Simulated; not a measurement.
# LaPd2, r2SCAN: a self-consistent calculation at fixed positions

Program: an electronic-structure code (development build), plane waves with its own PAW datasets. The cell matches entry 1542010 of the Crystallography Open Database, at 1.043 times its volume per atom.

## Input

Lengths are in Å, energies in eV and positions fractional. Keys for the starting density, mixing and convergence are left out.

```yaml
crystal:
  lattice:
    - [0.0, 4.246704, 0.0]
    - [4.246704, 0.0, 0.0]
    - [2.123352, 2.123352, -4.997584]
  atoms:
    - { symbol: La, position: [0.0, 0.0, 0.0] }
    - { symbol: Pd, position: [0.75, 0.25, 0.5] }
    - { symbol: Pd, position: [0.25, 0.75, 0.5] }
kpoints:
  mp_grid: { grid: [5, 5, 4], shift: [0.0, 0.0, 0.5] }
magnetization:
  spin_polarized: false
scf:
  occupations: { method: fermi_dirac }
  lower_state_search: "off"
hamiltonian:
  pseudopotentials: { kind: paw }
  xc: r2scan
basis:
  ecutwfc: 500
```

## Result

- Free energy: -20236.9271 eV per cell, -6745.6424 eV per atom (its zero depends on the PAW datasets)
- Energy extrapolated to zero smearing: -20236.8792 eV per cell
- Valence electrons: 47
- k-points at the start of the run: 30
- Spin: not polarised

Electrons near each atom are the smooth valence density's integral over a sphere (radii in Å: La 1.40, Pd 1.40). The spheres may overlap, only waves up to 11 Å⁻¹ are summed, and the values aren't ionic charges.

| Atom | Electrons |
|---|---|
| La 1 | 8.05 |
| Pd 2 | 17.10 |
| Pd 3 | 17.10 |

Long-wave Fourier components of the smooth valence density, as its integral over the cell times exp(-iG·r), in electrons:

| h k l | d, Å | Re | Im |
|---|---|---|---|
| 0 0 1 | 4.998 | -23.6 | 0.00 |
| 0 1 0 | 3.909 | 5.66 | 0.00 |
| 0 1 1 | 3.909 | 5.66 | 0.00 |
| 1 0 0 | 3.909 | 5.66 | 0.00 |
| 1 0 1 | 3.909 | 5.66 | 0.00 |
| 1 1 1 | 3.003 | -19.3 | 0.00 |
| 1 -1 0 | 3.003 | -19.3 | 0.00 |
| 0 1 2 | 2.621 | 3.06 | 0.00 |
| 0 1 -1 | 2.621 | 3.06 | 0.00 |
| 1 0 2 | 2.621 | 3.06 | 0.00 |
| 1 0 -1 | 2.621 | 3.06 | 0.00 |
| 1 1 0 | 2.574 | 23.3 | 0.00 |
| 1 1 2 | 2.574 | 23.3 | 0.00 |
| 1 -1 1 | 2.574 | 23.3 | 0.00 |

This state isn't known to be the ground state.
